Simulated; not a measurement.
# La2Ba2Te8, r2SCAN: a self-consistent calculation at fixed positions

Program: an electronic-structure code (development build), plane waves with its own PAW datasets. The cell is a known structure type with other elements put in, then strained and with its atoms displaced. It was generated, and needn't be a real material.

## Input

Lengths are in Å, energies in eV and positions fractional. Keys for the starting density, mixing and convergence are left out.

```yaml
crystal:
  lattice:
    - [-0.005353, 6.365479, -0.004336]
    - [5.087803, -3.191259, 6.281638]
    - [5.395487, 3.182482, -6.260182]
  atoms:
    - { symbol: La, position: [0.393938, 0.498787, 0.766173] }
    - { symbol: La, position: [0.641007, 0.519145, 0.231367] }
    - { symbol: Ba, position: [0.110468, 0.898338, 0.697884] }
    - { symbol: Ba, position: [0.903652, 0.100451, 0.288912] }
    - { symbol: Te, position: [0.387747, 0.229097, 0.950668] }
    - { symbol: Te, position: [0.091523, 0.777482, 0.055457] }
    - { symbol: Te, position: [0.599903, 0.763243, 0.046491] }
    - { symbol: Te, position: [0.881408, 0.217039, 0.955364] }
    - { symbol: Te, position: [0.882094, 0.446564, 0.647295] }
    - { symbol: Te, position: [0.098062, 0.548577, 0.363509] }
    - { symbol: Te, position: [0.394707, 0.218558, 0.421714] }
    - { symbol: Te, position: [0.607461, 0.792415, 0.546316] }
kpoints:
  mp_grid: { grid: [3, 3, 3], shift: [0.0, 0.5, 0.0] }
magnetization:
  spin_polarized: false
scf:
  occupations: { method: methfessel_paxton, width: 0.0156 }
  lower_state_search: "off"
hamiltonian:
  pseudopotentials: { kind: paw }
  xc: r2scan
basis:
  ecutwfc: 500
```

## Result

- Free energy: -80433.7169 eV per cell, -6702.8097 eV per atom (its zero depends on the PAW datasets)
- Energy extrapolated to zero smearing: -80433.7169 eV per cell
- Valence electrons: 170
- k-points at the start of the run: 14
- Spin: not polarised

Electrons near each atom are the smooth valence density's integral over a sphere (radii in Å: La 1.40, Ba 1.40, Te 1.40). The spheres may overlap, only waves up to 11 Å⁻¹ are summed, and the values aren't ionic charges.

| Atom | Electrons |
|---|---|
| La 1 | 8.15 |
| La 2 | 8.19 |
| Ba 3 | 7.35 |
| Ba 4 | 7.38 |
| Te 5 | 14.10 |
| Te 6 | 14.12 |
| Te 7 | 14.13 |
| Te 8 | 14.07 |
| Te 9 | 14.22 |
| Te 10 | 14.20 |
| Te 11 | 14.22 |
| Te 12 | 14.25 |

Long-wave Fourier components of the smooth valence density, as its integral over the cell times exp(-iG·r), in electrons:

| h k l | d, Å | Re | Im |
|---|---|---|---|
| 0 0 1 | 8.133 | 7.57 | -3.04 |
| 0 1 0 | 7.952 | -17.4 | 0.57 |
| 0 1 -1 | 6.269 | 7.64 | -0.40 |
| 1 -1 1 | 5.679 | 7.62 | -2.11 |
| 1 0 0 | 5.673 | -0.34 | 3.23 |
| 1 -1 0 | 5.445 | 3.94 | -2.29 |
| 1 0 1 | 5.436 | 1.15 | -0.44 |
| 0 1 1 | 5.240 | 18.5 | -1.72 |
| 1 -1 2 | 4.134 | 0.21 | 6.00 |
| 1 0 -1 | 4.133 | 4.90 | 1.40 |
| 1 -2 1 | 4.089 | -20.5 | -3.50 |
| 1 1 0 | 4.081 | -11.6 | -1.24 |
| 0 0 2 | 4.067 | 28.8 | 1.83 |
| 0 2 0 | 3.976 | -31.6 | -1.12 |

This state isn't known to be the ground state.
